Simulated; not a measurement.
# Cl8Pa2, PBE: a self-consistent calculation at fixed positions

Program: an electronic-structure code (development build), plane waves with its own PAW datasets. The cell matches entry 4031206 of the Crystallography Open Database, at 0.998 times its volume per atom.

## Input

Lengths are in Å, energies in eV and positions fractional. Keys for the starting density, mixing and convergence are left out.

```yaml
crystal:
  lattice:
    - [-4.18549, 4.18549, 3.737812]
    - [4.18549, -4.18549, 3.737812]
    - [4.18549, 4.18549, -3.737812]
  atoms:
    - { symbol: Cl, position: [0.352, 0.795, 0.557] }
    - { symbol: Cl, position: [0.795, 0.738, 0.443] }
    - { symbol: Cl, position: [0.738, 0.795, 0.943] }
    - { symbol: Cl, position: [0.795, 0.352, 0.057] }
    - { symbol: Cl, position: [0.648, 0.205, 0.443] }
    - { symbol: Cl, position: [0.205, 0.648, 0.943] }
    - { symbol: Cl, position: [0.262, 0.205, 0.057] }
    - { symbol: Cl, position: [0.205, 0.262, 0.557] }
    - { symbol: Pa, position: [0.125, 0.875, 0.25] }
    - { symbol: Pa, position: [0.875, 0.125, 0.75] }
kpoints:
  mp_grid: { grid: [3, 3, 3], shift: [0.0, 0.0, 0.0] }
magnetization:
  spin_polarized: false
scf:
  occupations: { method: cold, width: 0.0298 }
  lower_state_search: "off"
hamiltonian:
  pseudopotentials: { kind: paw }
  xc: pbe
basis:
  ecutwfc: 420
```

## Result

- Free energy: -35949.7673 eV per cell, -3594.9767 eV per atom (its zero depends on the PAW datasets)
- Energy extrapolated to zero smearing: -35949.7666 eV per cell
- Valence electrons: 82
- k-points at the start of the run: 6
- Spin: not polarised

Electrons near each atom are the smooth valence density's integral over a sphere (radii in Å: Cl 1.28, Pa 1.40). The spheres may overlap, only waves up to 11 Å⁻¹ are summed, and the values aren't ionic charges.

| Atom | Electrons |
|---|---|
| Cl 1 | 6.25 |
| Cl 2 | 6.25 |
| Cl 3 | 6.25 |
| Cl 4 | 6.25 |
| Cl 5 | 6.25 |
| Cl 6 | 6.25 |
| Cl 7 | 6.25 |
| Cl 8 | 6.25 |
| Pa 9 | 9.64 |
| Pa 10 | 9.64 |

Long-wave Fourier components of the smooth valence density, as its integral over the cell times exp(-iG·r), in electrons:

| h k l | d, Å | Re | Im |
|---|---|---|---|
| 0 1 0 | 5.576 | 11.6 | 0.00 |
| 0 1 -1 | 5.576 | -11.6 | 0.00 |
| 1 0 0 | 5.576 | 11.6 | 0.00 |
| 1 0 -1 | 5.576 | 11.6 | 0.00 |
| 1 -1 1 | 4.186 | -19.2 | 0.00 |
| 1 -1 -1 | 4.186 | 19.2 | 0.00 |
| 0 1 1 | 3.347 | -0.91 | 0.00 |
| 0 1 -2 | 3.347 | 0.91 | 0.00 |
| 1 0 1 | 3.347 | 0.91 | 0.00 |
| 1 0 -2 | 3.347 | 0.91 | 0.00 |
| 1 -2 0 | 3.347 | 0.91 | 0.00 |
| 1 -2 1 | 3.347 | 0.91 | 0.00 |
| 2 -1 0 | 3.347 | 0.91 | 0.00 |
| 2 -1 -1 | 3.347 | -0.91 | 0.00 |

This state isn't known to be the ground state.
